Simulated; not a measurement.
# As3F, r2SCANh: a self-consistent calculation at fixed positions

Program: an electronic-structure code (development build), plane waves with its own PAW datasets. The cell is a known structure type with other elements put in, at an estimated volume. It was generated, and needn't be a real material.

## Input

Lengths are in Å, energies in eV and positions fractional. Keys for the starting density, mixing and convergence are left out.

```yaml
crystal:
  lattice:
    - [4.190122, 0.0, 0.0]
    - [0.0, 4.190122, 0.0]
    - [0.0, 0.0, 4.190122]
  atoms:
    - { symbol: As, position: [0.0, 0.5, 0.5] }
    - { symbol: As, position: [0.5, 0.0, 0.5] }
    - { symbol: As, position: [0.5, 0.5, 0.0] }
    - { symbol: F, position: [0.0, 0.0, 0.0] }
kpoints:
  mp_grid: { grid: [3, 3, 3], shift: [0, 0, 0] }
magnetization:
  spin_polarized: false
scf:
  occupations: { method: fermi_dirac }
hamiltonian:
  pseudopotentials: { kind: paw }
  xc: r2scanh
basis:
  ecutwfc: 500
```

## Result

The hybrid ran on the mesh above. Its free energy and density were then corrected to a 4×4×4 mesh, by adding the change that an r2SCAN run showed between the two meshes.

- Free energy: -15398.6537 eV per cell, -3849.6634 eV per atom (its zero depends on the PAW datasets)
- Valence electrons: 52
- k-points at the start of the run: 4
- Spin: not polarised

Electrons near each atom are the smooth valence density's integral over a sphere (radii in Å: As 1.40, F 0.96). The spheres may overlap, only waves up to 11 Å⁻¹ are summed, and the values aren't ionic charges.

| Atom | Electrons |
|---|---|
| As 1 | 13.59 |
| As 2 | 13.59 |
| As 3 | 13.59 |
| F 4 | 6.67 |

Long-wave Fourier components of the smooth valence density, as its integral over the cell times exp(-iG·r), in electrons:

| h k l | d, Å | Re | Im |
|---|---|---|---|
| 0 0 1 | 4.190 | -5.49 | 0.00 |
| 0 1 0 | 4.190 | -5.49 | 0.00 |
| 1 0 0 | 4.190 | -5.49 | 0.00 |
| 0 1 1 | 2.963 | -4.29 | 0.00 |
| 0 1 -1 | 2.963 | -4.29 | 0.00 |
| 1 0 1 | 2.963 | -4.29 | 0.00 |
| 1 0 -1 | 2.963 | -4.29 | 0.00 |
| 1 1 0 | 2.963 | -4.29 | 0.00 |
| 1 -1 0 | 2.963 | -4.29 | 0.00 |
| 1 1 1 | 2.419 | 30.3 | 0.00 |
| 1 1 -1 | 2.419 | 30.3 | 0.00 |
| 1 -1 1 | 2.419 | 30.3 | 0.00 |
| 1 -1 -1 | 2.419 | 30.3 | 0.00 |
| 0 0 2 | 2.095 | 26.6 | 0.00 |

This state isn't known to be the ground state.
